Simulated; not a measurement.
# Cs2InAgCl6, a composed functional: a self-consistent calculation at fixed positions

Program: an electronic-structure code (development build), plane waves with its own PAW datasets. The cell is strained, with displaced atoms. It was generated, and needn't be a real material.

## Input

Lengths are in Å, energies in eV and positions fractional. Keys for the starting density, mixing and convergence are left out.

```yaml
crystal:
  lattice:
    - [-0.134267, 5.2791, 5.20941]
    - [5.065005, 0.035887, 5.039256]
    - [5.200831, 5.244772, -0.099938]
  atoms:
    - { symbol: Cs, position: [0.253328, 0.266726, 0.268403] }
    - { symbol: Cs, position: [0.735547, 0.753733, 0.752747] }
    - { symbol: In, position: [0.013693, 0.020816, 0.018648] }
    - { symbol: Ag, position: [0.508722, 0.496801, 0.511052] }
    - { symbol: Cl, position: [0.768243, 0.243745, 0.244387] }
    - { symbol: Cl, position: [0.220126, 0.762613, 0.235004] }
    - { symbol: Cl, position: [0.244966, 0.791897, 0.726717] }
    - { symbol: Cl, position: [0.79983, 0.19639, 0.783087] }
    - { symbol: Cl, position: [0.237959, 0.302917, 0.722991] }
    - { symbol: Cl, position: [0.763157, 0.758371, 0.246711] }
kpoints:
  mp_grid: { grid: [3, 3, 3], shift: [0.0, 0.5, 0.5] }
magnetization:
  spin_polarized: false
scf:
  occupations: { method: cold, width: 0.0494 }
  lower_state_search: "off"
hamiltonian:
  pseudopotentials: { kind: paw }
  xc: { exchange: rpw86, correlation: pbe }
basis:
  ecutwfc: 420
```

## Result

- Free energy: -31316.9888 eV per cell, -3131.6989 eV per atom (its zero depends on the PAW datasets)
- Energy extrapolated to zero smearing: -31316.9888 eV per cell
- Valence electrons: 92
- k-points at the start of the run: 14
- Spin: not polarised

Electrons near each atom are the smooth valence density's integral over a sphere (radii in Å: Cs 1.40, In 1.40, Ag 1.40, Cl 1.28). The spheres may overlap, only waves up to 11 Å⁻¹ are summed, and the values aren't ionic charges.

| Atom | Electrons |
|---|---|
| Cs 1 | 6.67 |
| Cs 2 | 6.66 |
| In 3 | 11.61 |
| Ag 4 | 17.92 |
| Cl 5 | 6.29 |
| Cl 6 | 6.32 |
| Cl 7 | 6.22 |
| Cl 8 | 6.26 |
| Cl 9 | 6.26 |
| Cl 10 | 6.23 |

Long-wave Fourier components of the smooth valence density, as its integral over the cell times exp(-iG·r), in electrons:

| h k l | d, Å | Re | Im |
|---|---|---|---|
| 1 0 0 | 6.142 | -1.97 | -0.25 |
| 0 0 1 | 6.088 | -6.47 | -0.23 |
| 1 1 1 | 5.932 | -1.91 | -1.81 |
| 0 1 0 | 5.878 | -4.04 | -1.20 |
| 1 0 1 | 5.244 | 26.5 | -0.90 |
| 0 1 1 | 5.195 | 25.6 | -1.85 |
| 1 1 0 | 5.169 | 25.7 | -1.22 |
| 1 0 -1 | 3.763 | 22.6 | 3.45 |
| 2 1 1 | 3.706 | 22.2 | -5.89 |
| 1 1 2 | 3.692 | 21.5 | -7.51 |
| 1 -1 0 | 3.689 | 23.2 | 2.70 |
| 0 1 -1 | 3.656 | 23.0 | 0.38 |
| 1 2 1 | 3.572 | 21.2 | -1.10 |
| 1 -1 -1 | 3.183 | -3.59 | 1.15 |

This state isn't known to be the ground state.
